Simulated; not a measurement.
# SrAg2Cr2, HSE06: a self-consistent calculation at fixed positions

Program: an electronic-structure code (development build), plane waves with its own PAW datasets. The cell is a known structure type with other elements put in, at an estimated volume. It was generated, and needn't be a real material.

## Input

Lengths are in Å, energies in eV and positions fractional. Keys for the starting density, mixing and convergence are left out.

```yaml
crystal:
  lattice:
    - [0.0, 4.401219, 0.0]
    - [4.401219, 0.0, 0.0]
    - [2.20061, 2.20061, -5.192707]
  atoms:
    - { symbol: Sr, position: [0.0, 0.0, 0.0] }
    - { symbol: Ag, position: [0.75, 0.25, 0.5] }
    - { symbol: Ag, position: [0.25, 0.75, 0.5] }
    - { symbol: Cr, position: [0.376, 0.376, 0.248], spin: 3.0 }
    - { symbol: Cr, position: [0.624, 0.624, 0.752], spin: 3.0 }
kpoints:
  mp_grid: { grid: [3, 3, 2], shift: [0, 0, 0] }
magnetization:
  spin_polarized: true
scf:
  occupations: { method: fermi_dirac, width: 0.0455 }
hamiltonian:
  pseudopotentials: { kind: paw }
  xc: hse06
basis:
  ecutwfc: 420
```

## Result

The hybrid ran on the mesh above. Its free energy and density were then corrected to a 5×5×4 mesh, by adding the change that a PBE run showed between the two meshes.

- Free energy: -25486.1049 eV per cell, -5097.2210 eV per atom (its zero depends on the PAW datasets)
- Valence electrons: 76
- Spin: collinear
- Total spin moment of the cell: about 0.2 μB

Electrons near each atom are the smooth valence density's integral over a sphere (radii in Å: Sr 1.40, Ag 1.40, Cr 1.40). The spheres may overlap, only waves up to 11 Å⁻¹ are summed, and the values aren't ionic charges. The spin moments are the program's own, from other spheres that don't overlap.

| Atom | Electrons | Spin moment, μB |
|---|---|---|
| Sr 1 | 8.06 | 0.02 |
| Ag 2 | 18.33 | 0.01 |
| Ag 3 | 18.33 | 0.01 |
| Cr 4 | 13.32 | 3.82 |
| Cr 5 | 13.31 | -3.78 |

Long-wave Fourier components of the smooth valence density, as its integral over the cell times exp(-iG·r), in electrons:

| h k l | d, Å | Re | Im |
|---|---|---|---|
| 0 0 1 | 5.193 | -25.1 | 0.00 |
| 0 1 0 | 4.052 | -9.58 | -0.01 |
| 0 1 1 | 4.052 | -9.58 | -0.01 |
| 1 0 0 | 4.052 | -9.58 | -0.01 |
| 1 0 1 | 4.052 | -9.58 | -0.01 |
| 1 1 1 | 3.112 | -1.82 | 0.01 |
| 1 -1 0 | 3.112 | -1.83 | 0.00 |
| 0 1 2 | 2.721 | 16.2 | 0.01 |
| 0 1 -1 | 2.721 | 16.2 | 0.00 |
| 1 0 2 | 2.721 | 16.2 | 0.01 |
| 1 0 -1 | 2.721 | 16.2 | 0.00 |
| 1 1 0 | 2.669 | 27.2 | 0.01 |
| 1 1 2 | 2.669 | 27.2 | 0.01 |
| 1 -1 1 | 2.669 | 27.2 | 0.00 |

This state isn't known to be the ground state.
